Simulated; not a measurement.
# Pr2Sn6, PBE +U: a self-consistent calculation at fixed positions

Program: an electronic-structure code (development build), plane waves with its own PAW datasets. The cell matches entry 1537948 of the Crystallography Open Database, at 0.997 times its volume per atom.

## Input

Lengths are in Å, energies in eV and positions fractional. Keys for the starting density, mixing and convergence are left out.

```yaml
crystal:
  lattice:
    - [4.71174736, 4.71174736, 0.0]
    - [4.71174736, -4.71174736, 0.0]
    - [0.0, 0.0, 4.71174736]
  atoms:
    - { symbol: Pr, position: [0.0, 0.0, 0.0], spin: 2.0 }
    - { symbol: Pr, position: [0.5, 0.5, 0.0], spin: -2.0 }
    - { symbol: Sn, position: [0.25, 0.75, 0.5] }
    - { symbol: Sn, position: [0.75, 0.25, 0.5] }
    - { symbol: Sn, position: [0.25, 0.25, 0.5] }
    - { symbol: Sn, position: [0.75, 0.75, 0.5] }
    - { symbol: Sn, position: [0.0, 0.5, 0.0] }
    - { symbol: Sn, position: [0.5, 0.0, 0.0] }
kpoints:
  mp_grid: { grid: [3, 3, 4], shift: [0.0, 0.0, 0.5] }
magnetization:
  spin_polarized: true
scf:
  occupations: { method: fermi_dirac }
hamiltonian:
  pseudopotentials: { kind: paw }
  xc: pbe
  hubbard: { projectors: atomic, sites: [{ species: Pr, l: f, u_eff: 6.8 }] }
basis:
  ecutwfc: 420
```

## Result

- Free energy: -50016.8940 eV per cell, -6252.1118 eV per atom (its zero depends on the PAW datasets)
- Energy extrapolated to zero smearing: -50016.8304 eV per cell
- Valence electrons: 110
- k-points at the start of the run: 18 (the crystal's symmetry wasn't imposed)
- Spin: collinear
- Total spin moment of the cell: about 0.0 μB

Electrons near each atom are the smooth valence density's integral over a sphere (radii in Å: Pr 1.40, Sn 1.40). The spheres may overlap, only waves up to 11 Å⁻¹ are summed, and the values aren't ionic charges. The spin moments are the program's own, from other spheres that don't overlap.

| Atom | Electrons | Spin moment, μB |
|---|---|---|
| Pr 1 | 10.42 | 2.04 |
| Pr 2 | 10.42 | -2.04 |
| Sn 3 | 12.25 | 0.00 |
| Sn 4 | 12.25 | 0.00 |
| Sn 5 | 12.25 | 0.00 |
| Sn 6 | 12.25 | 0.00 |
| Sn 7 | 12.25 | 0.00 |
| Sn 8 | 12.25 | 0.00 |

Long-wave Fourier components of the smooth valence density, as its integral over the cell times exp(-iG·r), in electrons:

| h k l | d, Å | Re | Im |
|---|---|---|---|
| 0 0 1 | 4.712 | -4.14 | 0.00 |
| 1 1 0 | 4.712 | -4.14 | 0.00 |
| 1 -1 0 | 4.712 | -4.14 | 0.00 |
| 0 2 0 | 3.332 | -5.11 | 0.00 |
| 1 1 1 | 3.332 | -5.10 | 0.00 |
| 1 1 -1 | 3.332 | -5.14 | 0.00 |
| 1 -1 1 | 3.332 | -5.13 | 0.00 |
| 1 -1 -1 | 3.332 | -5.13 | 0.00 |
| 2 0 0 | 3.332 | -5.11 | 0.00 |
| 0 2 1 | 2.720 | 54.1 | 0.00 |
| 0 2 -1 | 2.720 | 54.0 | 0.00 |
| 2 0 1 | 2.720 | 54.1 | 0.00 |
| 2 0 -1 | 2.720 | 54.0 | 0.00 |
| 0 0 2 | 2.356 | 45.5 | 0.00 |

This state isn't known to be the ground state. An open f shell has many self-consistent states, and a run often ends in a higher one.
